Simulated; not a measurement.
# C3Ba2Ni2, r2SCAN: a self-consistent calculation at fixed positions

Program: an electronic-structure code (development build), plane waves with its own PAW datasets. The cell is a crystal's, with a point defect. It was generated, and needn't be a real material.

## Input

Lengths are in Å, energies in eV and positions fractional. Keys for the starting density, mixing and convergence are left out.

```yaml
crystal:
  lattice:
    - [3.918409, -0.022404, 0.016609]
    - [-0.022404, 3.981841, -0.072506]
    - [0.033342, -0.145553, 7.726878]
  atoms:
    - { symbol: C, position: [0.740175, 0.225283, 0.500191] }
    - { symbol: C, position: [0.238416, 0.764673, 0.512681] }
    - { symbol: C, position: [0.743162, 0.73948, 0.859378] }
    - { symbol: Ba, position: [0.214145, 0.260816, 0.803116] }
    - { symbol: Ba, position: [0.746543, 0.759038, 0.181397] }
    - { symbol: Ni, position: [0.223744, 0.267079, 0.410809] }
    - { symbol: Ni, position: [0.778707, 0.743202, 0.596274] }
kpoints:
  mp_grid: { grid: [5, 5, 3], shift: [0.0, 0.0, 0.5] }
magnetization:
  spin_polarized: false
scf:
  occupations: { method: fermi_dirac }
  lower_state_search: "off"
hamiltonian:
  pseudopotentials: { kind: paw }
  xc: r2scan
basis:
  ecutwfc: 500
```

## Result

- Free energy: -24368.7444 eV per cell, -3481.2492 eV per atom (its zero depends on the PAW datasets)
- Energy extrapolated to zero smearing: -24368.6379 eV per cell
- Valence electrons: 68
- k-points at the start of the run: 38
- Spin: not polarised

Electrons near each atom are the smooth valence density's integral over a sphere (radii in Å: C 1.06, Ba 1.40, Ni 1.38). The spheres may overlap, only waves up to 11 Å⁻¹ are summed, and the values aren't ionic charges.

| Atom | Electrons |
|---|---|
| C 1 | 3.52 |
| C 2 | 3.56 |
| C 3 | 3.53 |
| Ba 4 | 7.51 |
| Ba 5 | 7.49 |
| Ni 6 | 17.85 |
| Ni 7 | 18.10 |

Long-wave Fourier components of the smooth valence density, as its integral over the cell times exp(-iG·r), in electrons:

| h k l | d, Å | Re | Im |
|---|---|---|---|
| 0 0 1 | 7.723 | -27.5 | 4.24 |
| 0 1 0 | 3.980 | -1.79 | 3.09 |
| 1 0 0 | 3.918 | 6.12 | 3.08 |
| 0 0 2 | 3.861 | 9.61 | 1.60 |
| 0 1 -1 | 3.592 | 11.1 | 2.77 |
| 1 0 1 | 3.506 | -13.6 | 3.83 |
| 0 1 1 | 3.486 | -9.09 | 2.39 |
| 1 0 -1 | 3.483 | 5.61 | 1.52 |
| 0 1 -2 | 2.824 | -26.7 | 0.22 |
| 1 -1 0 | 2.808 | 29.3 | 1.51 |
| 1 1 0 | 2.777 | -29.8 | 0.89 |
| 1 0 2 | 2.762 | 26.4 | -0.96 |
| 1 0 -2 | 2.739 | -23.6 | -1.09 |
| 0 1 2 | 2.721 | 25.5 | -2.11 |

This state isn't known to be the ground state.
